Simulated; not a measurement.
# Y2Ga2, a composed functional: a self-consistent calculation at fixed positions

Program: an electronic-structure code (development build), plane waves with its own PAW datasets. The cell matches entry 2310244 of the Crystallography Open Database, at 0.994 times its volume per atom.

## Input

Lengths are in Å, energies in eV and positions fractional. Keys for the starting density, mixing and convergence are left out.

```yaml
crystal:
  lattice:
    - [4.293982, 0.0, 0.0]
    - [2.146991, -5.41988, 0.0]
    - [0.0, 0.0, -4.065409]
  atoms:
    - { symbol: "Y", position: [0.138, 0.724, 0.75] }
    - { symbol: "Y", position: [0.862, 0.276, 0.25] }
    - { symbol: Ga, position: [0.417, 0.166, 0.75] }
    - { symbol: Ga, position: [0.583, 0.834, 0.25] }
kpoints:
  mp_grid: { grid: [3, 2, 3], shift: [0, 0, 0] }
magnetization:
  spin_polarized: false
scf:
  occupations: { method: fermi_dirac }
hamiltonian:
  pseudopotentials: { kind: paw }
  xc: { exchange: pbe, correlation: pbe, exx: { coeff: 0.44 } }
basis:
  ecutwfc: 420
```

## Result

The hybrid ran on the mesh above. Its free energy and density were then corrected to a 5×4×5 mesh, by adding the change that a PBE run showed between the two meshes.

- Free energy: -15275.9155 eV per cell, -3818.9789 eV per atom (its zero depends on the PAW datasets)
- Valence electrons: 48
- k-points at the start of the run: 8
- Spin: not polarised

Electrons near each atom are the smooth valence density's integral over a sphere (radii in Å: Y 1.40, Ga 1.40). The spheres may overlap, only waves up to 11 Å⁻¹ are summed, and the values aren't ionic charges.

| Atom | Electrons |
|---|---|
| Y 1 | 8.76 |
| Y 2 | 8.76 |
| Ga 3 | 12.16 |
| Ga 4 | 12.16 |

Long-wave Fourier components of the smooth valence density, as its integral over the cell times exp(-iG·r), in electrons:

| h k l | d, Å | Re | Im |
|---|---|---|---|
| 0 1 0 | 5.420 | 8.89 | 0.00 |
| 1 0 0 | 3.992 | -9.23 | 0.00 |
| 1 1 0 | 3.992 | -9.22 | 0.00 |
| 0 1 1 | 3.252 | 5.47 | 0.00 |
| 0 1 -1 | 3.252 | -5.47 | 0.00 |
| 1 0 1 | 2.848 | 16.2 | 0.00 |
| 1 0 -1 | 2.848 | -16.2 | 0.00 |
| 1 1 1 | 2.848 | -16.2 | 0.00 |
| 1 1 -1 | 2.848 | 16.2 | 0.00 |
| 1 2 0 | 2.765 | -8.10 | 0.00 |
| 1 -1 0 | 2.765 | -8.10 | 0.00 |
| 0 2 0 | 2.710 | -17.3 | 0.00 |
| 1 2 1 | 2.286 | -18.9 | 0.00 |
| 1 2 -1 | 2.286 | 18.9 | 0.00 |

This state isn't known to be the ground state.
